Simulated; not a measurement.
# Sc4Ce4Si4, a composed functional: a self-consistent calculation at fixed positions

Program: an electronic-structure code (development build), plane waves with its own PAW datasets. The cell is strained, with displaced atoms. It was generated, and needn't be a real material.

## Input

Lengths are in Å, energies in eV and positions fractional. Keys for the starting density, mixing and convergence are left out.

```yaml
crystal:
  lattice:
    - [0.091486, 8.137997, 0.173734]
    - [4.364334, 0.045743, -0.247407]
    - [2.659529, 1.897795, -7.971339]
  atoms:
    - { symbol: Sc, position: [0.252476, 0.985098, 0.997829] }
    - { symbol: Sc, position: [0.746495, 0.012703, 0.999331] }
    - { symbol: Sc, position: [0.005749, 0.497434, 0.003957] }
    - { symbol: Sc, position: [0.509907, 0.499808, 0.002824] }
    - { symbol: Ce, position: [0.16321, 0.311253, 0.350983] }
    - { symbol: Ce, position: [0.658966, 0.321155, 0.347241] }
    - { symbol: Ce, position: [0.343354, 0.664398, 0.644571] }
    - { symbol: Ce, position: [0.831509, 0.670995, 0.647309] }
    - { symbol: Si, position: [0.063262, 0.113207, 0.755577] }
    - { symbol: Si, position: [0.559391, 0.135178, 0.752119] }
    - { symbol: Si, position: [0.428123, 0.870738, 0.251577] }
    - { symbol: Si, position: [0.929618, 0.874529, 0.239562] }
kpoints:
  mp_grid: { grid: [3, 5, 3], shift: [0.0, 0.0, 0.0] }
magnetization:
  spin_polarized: false
scf:
  occupations: { method: cold, width: 0.0382 }
  lower_state_search: "off"
hamiltonian:
  pseudopotentials: { kind: paw }
  xc: { exchange: { b88: 0.28, slater: 0.72 }, correlation: vwn5 }
basis:
  ecutwfc: 420
```

## Result

- Free energy: -36823.5309 eV per cell, -3068.6276 eV per atom (its zero depends on the PAW datasets)
- Energy extrapolated to zero smearing: -36823.5307 eV per cell
- Valence electrons: 108
- k-points at the start of the run: 23
- Spin: not polarised

Electrons near each atom are the smooth valence density's integral over a sphere (radii in Å: Sc 1.40, Ce 1.40, Si 1.40). The spheres may overlap, only waves up to 11 Å⁻¹ are summed, and the values aren't ionic charges.

| Atom | Electrons |
|---|---|
| Sc 1 | 9.71 |
| Sc 2 | 9.73 |
| Sc 3 | 9.67 |
| Sc 4 | 9.68 |
| Ce 5 | 9.36 |
| Ce 6 | 9.37 |
| Ce 7 | 9.37 |
| Ce 8 | 9.35 |
| Si 9 | 3.35 |
| Si 10 | 3.41 |
| Si 11 | 3.39 |
| Si 12 | 3.38 |

Long-wave Fourier components of the smooth valence density, as its integral over the cell times exp(-iG·r), in electrons:

| h k l | d, Å | Re | Im |
|---|---|---|---|
| 1 0 0 | 7.955 | -1.28 | 0.41 |
| 0 0 1 | 7.847 | 15.8 | -0.63 |
| 1 0 1 | 6.289 | 0.16 | 0.16 |
| 1 0 -1 | 5.077 | 0.55 | 0.67 |
| 0 1 1 | 4.314 | -6.47 | -0.33 |
| 0 1 0 | 4.067 | -6.59 | -0.60 |
| 2 0 0 | 3.978 | -6.68 | -1.41 |
| 0 0 2 | 3.924 | 15.0 | -0.67 |
| 2 0 1 | 3.895 | -6.11 | -1.95 |
| 1 1 1 | 3.880 | 1.07 | 0.13 |
| 1 0 2 | 3.856 | 0.61 | -0.17 |
| 1 -1 0 | 3.710 | -0.34 | -0.31 |
| 1 -1 -1 | 3.709 | -1.92 | -0.69 |
| 0 1 2 | 3.547 | 18.3 | 2.72 |

This state isn't known to be the ground state.
